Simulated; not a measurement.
# Fe2Ho2Li2, r2SCAN: a self-consistent calculation at fixed positions

Program: an electronic-structure code (development build), plane waves with its own PAW datasets. The cell is a known structure type with other elements put in, at an estimated volume. It was generated, and needn't be a real material.

## Input

Lengths are in Å, energies in eV and positions fractional. Keys for the starting density, mixing and convergence are left out.

```yaml
crystal:
  lattice:
    - [4.381721, 0.0, 0.0]
    - [0.0, 4.381721, 0.0]
    - [0.0, 0.0, 6.315488]
  atoms:
    - { symbol: Fe, position: [0.0, 0.0, 0.0] }
    - { symbol: Fe, position: [0.5, 0.5, 0.0] }
    - { symbol: Ho, position: [0.0, 0.5, 0.7638] }
    - { symbol: Ho, position: [0.5, 0.0, 0.2362] }
    - { symbol: Li, position: [0.0, 0.0, 0.5] }
    - { symbol: Li, position: [0.5, 0.5, 0.5] }
kpoints:
  mp_grid: { grid: [4, 4, 3], shift: [0.0, 0.0, 0.0] }
magnetization:
  spin_polarized: false
scf:
  occupations: { method: methfessel_paxton, width: 0.0357 }
hamiltonian:
  pseudopotentials: { kind: paw }
  xc: r2scan
basis:
  ecutwfc: 500
```

## Result

- Free energy: -32029.6350 eV per cell, -5338.2725 eV per atom (its zero depends on the PAW datasets)
- Energy extrapolated to zero smearing: -32029.6364 eV per cell
- Valence electrons: 80
- k-points at the start of the run: 26 (the crystal's symmetry wasn't imposed)
- Spin: not polarised

Electrons near each atom are the smooth valence density's integral over a sphere (radii in Å: Fe 1.40, Ho 1.40, Li 1.40). The spheres may overlap, only waves up to 11 Å⁻¹ are summed, and the values aren't ionic charges.

| Atom | Electrons |
|---|---|
| Fe 1 | 15.55 |
| Fe 2 | 15.55 |
| Ho 3 | 19.17 |
| Ho 4 | 19.17 |
| Li 5 | 2.77 |
| Li 6 | 2.77 |

Long-wave Fourier components of the smooth valence density, as its integral over the cell times exp(-iG·r), in electrons:

| h k l | d, Å | Re | Im |
|---|---|---|---|
| 0 0 1 | 6.316 | 27.7 | 0.00 |
| 0 1 1 | 3.600 | -0.01 | -30.0 |
| 0 1 -1 | 3.600 | 0.01 | 30.0 |
| 1 0 1 | 3.600 | -0.01 | 30.0 |
| 1 0 -1 | 3.600 | 0.01 | -30.0 |
| 0 0 2 | 3.158 | -0.45 | 0.00 |
| 1 1 0 | 3.098 | -0.74 | 0.00 |
| 1 -1 0 | 3.098 | -0.73 | -0.02 |
| 1 1 1 | 2.782 | 16.2 | 0.00 |
| 1 1 -1 | 2.782 | 16.2 | 0.00 |
| 1 -1 1 | 2.782 | 16.2 | 0.00 |
| 1 -1 -1 | 2.782 | 16.2 | 0.00 |
| 0 1 2 | 2.562 | 0.00 | -4.22 |
| 0 1 -2 | 2.562 | 0.00 | 4.22 |

This state isn't known to be the ground state.
